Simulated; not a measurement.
# VBa7O8, LDA +U: a self-consistent calculation at fixed positions

Program: an electronic-structure code (development build), plane waves with its own PAW datasets. The cell is a crystal's, with a point defect. It was generated, and needn't be a real material.

## Input

Lengths are in Å, energies in eV and positions fractional. Keys for the starting density, mixing and convergence are left out.

```yaml
crystal:
  lattice:
    - [0.0, 5.5950325, 5.5950325]
    - [5.5950325, 0.0, 5.5950325]
    - [5.5950325, 5.5950325, 0.0]
  atoms:
    - { symbol: V, position: [0.0, 0.0, 0.0], spin: 3.0 }
    - { symbol: Ba, position: [0.0, 0.0, 0.5] }
    - { symbol: Ba, position: [0.0, 0.5, 0.0] }
    - { symbol: Ba, position: [0.0, 0.5, 0.5] }
    - { symbol: Ba, position: [0.5, 0.0, 0.0] }
    - { symbol: Ba, position: [0.5, 0.0, 0.5] }
    - { symbol: Ba, position: [0.5, 0.5, 0.0] }
    - { symbol: Ba, position: [0.5, 0.5, 0.5] }
    - { symbol: O, position: [0.25, 0.25, 0.25] }
    - { symbol: O, position: [0.25, 0.25, 0.75] }
    - { symbol: O, position: [0.25, 0.75, 0.25] }
    - { symbol: O, position: [0.25, 0.75, 0.75] }
    - { symbol: O, position: [0.75, 0.25, 0.25] }
    - { symbol: O, position: [0.75, 0.25, 0.75] }
    - { symbol: O, position: [0.75, 0.75, 0.25] }
    - { symbol: O, position: [0.75, 0.75, 0.75] }
kpoints:
  mp_grid: { grid: [3, 3, 3], shift: [0.0, 0.0, 0.0] }
magnetization:
  spin_polarized: true
scf:
  occupations: { method: gaussian, width: 0.0194 }
hamiltonian:
  pseudopotentials: { kind: paw }
  xc: lda
  hubbard:
    projectors: all-electron-ortho-atomic
    sites: [{ species: V, l: d, u_eff: 2.42 }]
basis:
  ecutwfc: 420
```

## Result

- Free energy: -47773.9504 eV per cell, -2985.8719 eV per atom (its zero depends on the PAW datasets)
- Energy extrapolated to zero smearing: -47773.9504 eV per cell
- Valence electrons: 131
- k-points at the start of the run: 4
- Spin: collinear
- Total spin moment of the cell: about 3.0 μB

Electrons near each atom are the smooth valence density's integral over a sphere (radii in Å: V 1.40, Ba 1.40, O 0.95). The spheres may overlap, only waves up to 11 Å⁻¹ are summed, and the values aren't ionic charges. The spin moments are the program's own, from other spheres that don't overlap.

| Atom | Electrons | Spin moment, μB |
|---|---|---|
| V 1 | 11.34 | 2.74 |
| Ba 2 | 7.39 | 0.00 |
| Ba 3 | 7.39 | 0.00 |
| Ba 4 | 7.39 | 0.00 |
| Ba 5 | 7.39 | 0.00 |
| Ba 6 | 7.39 | 0.00 |
| Ba 7 | 7.39 | 0.00 |
| Ba 8 | 7.38 | -0.01 |
| O 9 | 5.53 | 0.00 |
| O 10 | 5.50 | -0.04 |
| O 11 | 5.50 | -0.04 |
| O 12 | 5.50 | -0.04 |
| O 13 | 5.50 | -0.04 |
| O 14 | 5.50 | -0.04 |
| O 15 | 5.50 | -0.04 |
| O 16 | 5.53 | 0.00 |

Eigenvalues of the Hubbard occupation matrices (spin up; spin down):

- V 1 3d: 0.16 0.16 0.99 0.99 0.99; 0.02 0.02 0.02 0.07 0.07

Long-wave Fourier components of the smooth valence density, as its integral over the cell times exp(-iG·r), in electrons:

| h k l | d, Å | Re | Im |
|---|---|---|---|
| 0 0 1 | 6.461 | 3.86 | 0.00 |
| 0 1 0 | 6.461 | 3.86 | 0.00 |
| 1 0 0 | 6.461 | 3.86 | 0.00 |
| 1 1 1 | 6.461 | 3.86 | 0.00 |
| 0 1 1 | 5.595 | 3.90 | 0.00 |
| 1 0 1 | 5.595 | 3.90 | 0.00 |
| 1 1 0 | 5.595 | 3.90 | 0.00 |
| 0 1 -1 | 3.956 | 4.48 | 0.00 |
| 1 0 -1 | 3.956 | 4.48 | 0.00 |
| 1 1 2 | 3.956 | 4.48 | 0.00 |
| 1 2 1 | 3.956 | 4.48 | 0.00 |
| 1 -1 0 | 3.956 | 4.48 | 0.00 |
| 2 1 1 | 3.956 | 4.48 | 0.00 |
| 0 1 2 | 3.374 | 4.68 | 0.00 |

This state isn't known to be the ground state.
